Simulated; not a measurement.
# PdH2F2, a composed functional: a self-consistent calculation at fixed positions

Program: an electronic-structure code (development build), plane waves with its own PAW datasets. The system is an isolated atom, molecule or cluster in a periodic box.

## Input

Lengths are in Å, energies in eV and positions fractional. Keys for the starting density, mixing and convergence are left out.

```yaml
crystal:
  lattice:
    - [10.532949, 0.0, 0.0]
    - [0.0, 10.784213, 0.0]
    - [0.0, 0.0, 10.455828]
  atoms:
    - { symbol: Pd, position: [0.486880251, 0.506411586, 0.50550466], spin: 1 }
    - { symbol: H, position: [0.383883656, 0.467601324, 0.386715148] }
    - { symbol: H, position: [0.616116344, 0.579854245, 0.443362936] }
    - { symbol: F, position: [0.533569594, 0.374939469, 0.595727041] }
    - { symbol: F, position: [0.407586727, 0.625060531, 0.613284852] }
kpoints:
  mp_grid: { grid: [1, 1, 1], shift: [0.0, 0.0, 0.0] }
magnetization:
  spin_polarized: true
scf:
  occupations: { method: fermi_dirac }
hamiltonian:
  pseudopotentials: { kind: paw }
  xc: { exchange: b88, correlation: lda }
basis:
  ecutwfc: 420
```

## Result

- Free energy: -8708.2759 eV per cell, -1741.6552 eV per atom (its zero depends on the PAW datasets)
- Energy extrapolated to zero smearing: -8708.2392 eV per cell
- Valence electrons: 34
- k-points at the start of the run: 1
- Spin: collinear
- Total spin moment of the cell: about 1.8 μB

Electrons near each atom are the smooth valence density's integral over a sphere (radii in Å: Pd 1.40, H 0.66, F 0.96). The spheres may overlap, only waves up to 11 Å⁻¹ are summed, and the values aren't ionic charges. The spin moments are the program's own, from other spheres that don't overlap.

| Atom | Electrons | Spin moment, μB |
|---|---|---|
| Pd 1 | 17.71 | 0.68 |
| H 2 | 0.58 | 0.06 |
| H 3 | 0.57 | 0.05 |
| F 4 | 6.72 | 0.25 |
| F 5 | 6.64 | 0.28 |

Long-wave Fourier components of the smooth valence density, as its integral over the cell times exp(-iG·r), in electrons:

| h k l | d, Å | Re | Im |
|---|---|---|---|
| 0 1 0 | 10.784 | -28.6 | 0.99 |
| 1 0 0 | 10.533 | -31.1 | -3.80 |
| 0 0 1 | 10.456 | -29.6 | 8.19 |
| 1 1 0 | 7.535 | 29.7 | 2.87 |
| 1 -1 0 | 7.535 | 22.9 | 3.24 |
| 0 1 1 | 7.507 | 24.9 | -6.20 |
| 0 1 -1 | 7.507 | 25.8 | 4.94 |
| 1 0 1 | 7.420 | 28.8 | -4.47 |
| 1 0 -1 | 7.420 | 25.7 | 10.3 |
| 1 1 1 | 6.113 | -27.0 | 5.15 |
| 1 1 -1 | 6.113 | -25.0 | -9.90 |
| 1 -1 1 | 6.113 | -21.9 | 0.19 |
| 1 -1 -1 | 6.113 | -19.9 | -5.03 |
| 0 2 0 | 5.392 | 16.3 | -1.66 |

This state isn't known to be the ground state.
